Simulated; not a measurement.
# Pd3B2, a composed functional: a self-consistent calculation at fixed positions

Program: an electronic-structure code (development build), plane waves with its own PAW datasets. The cell is a crystal's, with a point defect. It was generated, and needn't be a real material.

## Input

Lengths are in Å, energies in eV and positions fractional. Keys for the starting density, mixing and convergence are left out.

```yaml
crystal:
  lattice:
    - [4.68639, -0.008869, 0.001896]
    - [-0.009692, 5.174199, -0.00042]
    - [0.001256, -0.000254, 3.154819]
  atoms:
    - { symbol: Pd, position: [0.249046, 0.366836, 0.990417] }
    - { symbol: Pd, position: [0.763861, 0.649658, 0.964223] }
    - { symbol: Pd, position: [0.256279, 0.861462, 0.516919] }
    - { symbol: B, position: [0.995586, 0.992374, 0.989564] }
    - { symbol: B, position: [0.482811, 0.493544, 0.502607] }
kpoints:
  mp_grid: { grid: [3, 2, 4], shift: [0, 0, 0] }
magnetization:
  spin_polarized: false
scf:
  occupations: { method: gaussian, width: 0.0741 }
hamiltonian:
  pseudopotentials: { kind: paw }
  xc: { exchange: pbesol, correlation: pbesol, exx: { coeff: 0.152 } }
basis:
  ecutwfc: 420
```

## Result

The hybrid ran on the mesh above. Its free energy and density were then corrected to a 4×4×6 mesh, by adding the change that a PBEsol run showed between the two meshes.

- Free energy: -21062.8622 eV per cell, -4212.5724 eV per atom (its zero depends on the PAW datasets)
- Valence electrons: 60
- k-points at the start of the run: 14
- Spin: not polarised

Electrons near each atom are the smooth valence density's integral over a sphere (radii in Å: Pd 1.40, B 1.15). The spheres may overlap, only waves up to 11 Å⁻¹ are summed, and the values aren't ionic charges.

| Atom | Electrons |
|---|---|
| Pd 1 | 17.54 |
| Pd 2 | 17.46 |
| Pd 3 | 17.45 |
| B 4 | 2.69 |
| B 5 | 2.97 |

Long-wave Fourier components of the smooth valence density, as its integral over the cell times exp(-iG·r), in electrons:

| h k l | d, Å | Re | Im |
|---|---|---|---|
| 0 1 0 | 5.174 | -9.44 | 12.8 |
| 1 0 0 | 4.686 | 0.78 | -15.0 |
| 1 -1 0 | 3.480 | 12.2 | -7.67 |
| 1 1 0 | 3.467 | -7.95 | -6.32 |
| 0 0 1 | 3.155 | 11.7 | 4.85 |
| 0 1 -1 | 2.694 | -15.6 | -6.39 |
| 0 1 1 | 2.693 | -20.2 | -8.49 |
| 1 0 1 | 2.618 | 2.60 | 10.3 |
| 1 0 -1 | 2.616 | 3.71 | 9.83 |
| 0 2 0 | 2.587 | -3.99 | 10.6 |
| 2 0 0 | 2.343 | -25.8 | 2.31 |
| 1 -1 1 | 2.338 | 22.1 | 6.94 |
| 1 -1 -1 | 2.337 | 18.9 | 4.43 |
| 1 1 1 | 2.334 | -19.7 | 6.11 |

This state isn't known to be the ground state.
